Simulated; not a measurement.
# F6NaBa2Pd, r2SCAN: a self-consistent calculation at fixed positions

Program: an electronic-structure code (development build), plane waves with its own PAW datasets. The cell is a known structure type with other elements put in, at an estimated volume. It was generated, and needn't be a real material.

## Input

Lengths are in Å, energies in eV and positions fractional. Keys for the starting density, mixing and convergence are left out.

```yaml
crystal:
  lattice:
    - [0.0, 4.48084589, 4.48084589]
    - [4.48084589, 0.0, 4.48084589]
    - [4.48084589, 4.48084589, 0.0]
  atoms:
    - { symbol: F, position: [0.767, 0.233, 0.233] }
    - { symbol: F, position: [0.233, 0.767, 0.233] }
    - { symbol: F, position: [0.233, 0.767, 0.767] }
    - { symbol: F, position: [0.767, 0.233, 0.767] }
    - { symbol: F, position: [0.233, 0.233, 0.767] }
    - { symbol: F, position: [0.767, 0.767, 0.233] }
    - { symbol: Na, position: [0.5, 0.5, 0.5] }
    - { symbol: Ba, position: [0.25, 0.25, 0.25] }
    - { symbol: Ba, position: [0.75, 0.75, 0.75] }
    - { symbol: Pd, position: [0.0, 0.0, 0.0] }
kpoints:
  mp_grid: { grid: [4, 4, 4], shift: [0.0, 0.0, 0.0] }
magnetization:
  spin_polarized: false
scf:
  occupations: { method: cold, width: 0.0194 }
  lower_state_search: "off"
hamiltonian:
  pseudopotentials: { kind: paw }
  xc: r2scan
basis:
  ecutwfc: 500
```

## Result

- Free energy: -25271.5307 eV per cell, -2527.1531 eV per atom (its zero depends on the PAW datasets)
- Energy extrapolated to zero smearing: -25271.5300 eV per cell
- Valence electrons: 89
- k-points at the start of the run: 8
- Spin: not polarised

Electrons near each atom are the smooth valence density's integral over a sphere (radii in Å: F 0.96, Na 1.40, Ba 1.40, Pd 1.40). The spheres may overlap, only waves up to 11 Å⁻¹ are summed, and the values aren't ionic charges.

| Atom | Electrons |
|---|---|
| F 1 | 6.72 |
| F 2 | 6.72 |
| F 3 | 6.72 |
| F 4 | 6.72 |
| F 5 | 6.72 |
| F 6 | 6.72 |
| Na 7 | 8.35 |
| Ba 8 | 7.24 |
| Ba 9 | 7.24 |
| Pd 10 | 17.57 |

Long-wave Fourier components of the smooth valence density, as its integral over the cell times exp(-iG·r), in electrons:

| h k l | d, Å | Re | Im |
|---|---|---|---|
| 0 0 1 | 5.174 | 11.7 | 0.00 |
| 0 1 0 | 5.174 | 11.7 | 0.00 |
| 1 0 0 | 5.174 | 11.7 | 0.00 |
| 1 1 1 | 5.174 | 11.7 | 0.00 |
| 0 1 1 | 4.481 | 24.0 | 0.00 |
| 1 0 1 | 4.481 | 24.0 | 0.00 |
| 1 1 0 | 4.481 | 24.0 | 0.00 |
| 0 1 -1 | 3.168 | 15.6 | 0.00 |
| 1 0 -1 | 3.168 | 15.6 | 0.00 |
| 1 1 2 | 3.168 | 15.6 | 0.00 |
| 1 -1 0 | 3.168 | 15.6 | 0.00 |
| 1 2 1 | 3.168 | 15.6 | 0.00 |
| 2 1 1 | 3.168 | 15.6 | 0.00 |
| 0 1 2 | 2.702 | 3.31 | 0.00 |

This state isn't known to be the ground state.
